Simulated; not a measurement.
# Eu4Ge2S8, PBE: a self-consistent calculation at fixed positions

Program: an electronic-structure code (development build), plane waves with its own PAW datasets. The cell is disordered. It was generated, and needn't be a real material.

## Input

Lengths are in Å, energies in eV and positions fractional. Keys for the starting density, mixing and convergence are left out.

```yaml
crystal:
  lattice:
    - [7.119073, -0.678031, 0.209379]
    - [0.311631, 6.783529, 0.427812]
    - [-0.324821, -0.094823, 7.127194]
  atoms:
    - { symbol: Eu, position: [0.33549, 0.126732, 0.716859] }
    - { symbol: Eu, position: [0.357733, 0.218678, 0.203213] }
    - { symbol: Eu, position: [0.704711, 0.448986, 0.516452] }
    - { symbol: Eu, position: [0.302225, 0.706132, 0.357656] }
    - { symbol: Ge, position: [0.694696, 0.056409, 0.98662] }
    - { symbol: Ge, position: [0.934673, 0.849159, 0.50452] }
    - { symbol: S, position: [0.631119, 0.003243, 0.455028] }
    - { symbol: S, position: [0.081821, 0.762772, 0.823707] }
    - { symbol: S, position: [0.0218, 0.208736, 0.445377] }
    - { symbol: S, position: [0.954083, 0.264223, 0.821827] }
    - { symbol: S, position: [0.62286, 0.457752, 0.937463] }
    - { symbol: S, position: [0.702978, 0.718931, 0.159661] }
    - { symbol: S, position: [0.002873, 0.915327, 0.119283] }
    - { symbol: S, position: [0.578147, 0.772953, 0.759198] }
kpoints:
  mp_grid: { grid: [3, 3, 3], shift: [0.5, 0.5, 0.0] }
magnetization:
  spin_polarized: false
scf:
  occupations: { method: fermi_dirac }
  lower_state_search: "off"
hamiltonian:
  pseudopotentials: { kind: paw }
  xc: pbe
basis:
  ecutwfc: 420
```

## Result

- Free energy: -50851.3136 eV per cell, -3632.2367 eV per atom (its zero depends on the PAW datasets)
- Energy extrapolated to zero smearing: -50849.5900 eV per cell
- Valence electrons: 144
- k-points at the start of the run: 14
- Spin: not polarised

Electrons near each atom are the smooth valence density's integral over a sphere (radii in Å: Eu 1.40, Ge 1.40, S 1.32). The spheres may overlap, only waves up to 11 Å⁻¹ are summed, and the values aren't ionic charges.

| Atom | Electrons |
|---|---|
| Eu 1 | 14.72 |
| Eu 2 | 14.75 |
| Eu 3 | 14.72 |
| Eu 4 | 14.71 |
| Ge 5 | 12.69 |
| Ge 6 | 12.77 |
| S 7 | 5.28 |
| S 8 | 5.13 |
| S 9 | 5.25 |
| S 10 | 5.17 |
| S 11 | 5.17 |
| S 12 | 5.24 |
| S 13 | 5.19 |
| S 14 | 5.19 |

Long-wave Fourier components of the smooth valence density, as its integral over the cell times exp(-iG·r), in electrons:

| h k l | d, Å | Re | Im |
|---|---|---|---|
| 1 0 0 | 7.146 | -12.0 | 5.98 |
| 0 0 1 | 7.127 | -16.6 | -2.80 |
| 0 1 0 | 6.789 | 20.2 | -3.32 |
| 1 0 -1 | 5.078 | 1.40 | -0.77 |
| 1 -1 0 | 5.040 | 10.2 | -20.0 |
| 0 1 1 | 5.035 | 17.9 | -7.38 |
| 1 0 1 | 5.015 | -16.8 | 7.17 |
| 1 1 0 | 4.812 | 0.89 | 7.30 |
| 0 1 -1 | 4.804 | 3.73 | -16.5 |
| 1 -1 -1 | 4.202 | -9.45 | 14.6 |
| 1 1 1 | 4.034 | 0.62 | 4.68 |
| 1 -1 1 | 4.033 | 4.37 | 8.35 |
| 1 1 -1 | 3.943 | -20.8 | 18.3 |
| 2 0 0 | 3.573 | -16.1 | 8.85 |

This state isn't known to be the ground state.
